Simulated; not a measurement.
# Lu4I4O4, PBE: a self-consistent calculation at fixed positions

Program: an electronic-structure code (development build), plane waves with its own PAW datasets. The cell is a slab in vacuum. It was generated, and needn't be a real material.

## Input

Lengths are in Å, energies in eV and positions fractional. Keys for the starting density, mixing and convergence are left out.

```yaml
crystal:
  lattice:
    - [3.945222, 0.0, 0.0]
    - [0.277038, -9.237227, 0.0]
    - [0.0, 0.0, 15.599965]
  atoms:
    - { symbol: Lu, position: [0.733518, 0.376815, 0.189987] }
    - { symbol: Lu, position: [0.74946, 0.367952, 0.429104] }
    - { symbol: Lu, position: [0.242243, 0.619778, 0.065184] }
    - { symbol: Lu, position: [0.249675, 0.607542, 0.301971] }
    - { symbol: I, position: [0.248072, 0.186483, 0.066356] }
    - { symbol: I, position: [0.224914, 0.167962, 0.307457] }
    - { symbol: I, position: [0.749201, 0.822616, 0.186102] }
    - { symbol: I, position: [0.739484, 0.809824, 0.438917] }
    - { symbol: O, position: [0.75877, 0.481415, 0.066115] }
    - { symbol: O, position: [0.743121, 0.496563, 0.30378] }
    - { symbol: O, position: [0.25541, 0.492841, 0.182539] }
    - { symbol: O, position: [0.199917, 0.483233, 0.429058] }
kpoints:
  mp_grid: { grid: [5, 2, 1], shift: [0.5, 0.5, 0.0] }
magnetization:
  spin_polarized: false
scf:
  occupations: { method: fermi_dirac }
  lower_state_search: "off"
hamiltonian:
  pseudopotentials: { kind: paw }
  xc: pbe
basis:
  ecutwfc: 420
```

## Result

- Free energy: -91266.7436 eV per cell, -7605.5620 eV per atom (its zero depends on the PAW datasets)
- Energy extrapolated to zero smearing: -91266.7349 eV per cell
- Valence electrons: 192
- k-points at the start of the run: 5
- Spin: not polarised

Electrons near each atom are the smooth valence density's integral over a sphere (radii in Å: Lu 1.40, I 1.40, O 0.95). The spheres may overlap, only waves up to 11 Å⁻¹ are summed, and the values aren't ionic charges.

| Atom | Electrons |
|---|---|
| Lu 1 | 23.11 |
| Lu 2 | 22.84 |
| Lu 3 | 22.77 |
| Lu 4 | 22.98 |
| I 5 | 15.11 |
| I 6 | 15.10 |
| I 7 | 15.09 |
| I 8 | 15.08 |
| O 9 | 5.61 |
| O 10 | 5.78 |
| O 11 | 5.78 |
| O 12 | 5.64 |

Long-wave Fourier components of the smooth valence density, as the integral over the cell of the density times exp(-iG·r), in electrons:

| h k l | d, Å | Re | Im |
|---|---|---|---|
| 0 0 1 | 15.600 | 2.48 | -126 |
| 0 1 0 | 9.237 | -64.9 | -4.16 |
| 0 1 1 | 7.948 | -5.54 | 45.8 |
| 0 1 -1 | 7.948 | 1.49 | -41.6 |
| 0 0 2 | 7.800 | -6.48 | -2.84 |
| 0 1 2 | 5.960 | 6.74 | 1.66 |
| 0 1 -2 | 5.960 | 0.54 | 0.30 |
| 0 0 3 | 5.200 | -1.52 | -41.1 |
| 0 2 0 | 4.619 | -7.91 | 2.29 |
| 0 1 3 | 4.531 | -4.46 | 15.4 |
| 0 1 -3 | 4.531 | 1.04 | -12.8 |
| 0 2 1 | 4.429 | 2.82 | -29.4 |
| 0 2 -1 | 4.429 | 0.85 | -33.9 |
| 0 2 2 | 3.974 | -9.69 | 3.08 |

This state isn't known to be the ground state.
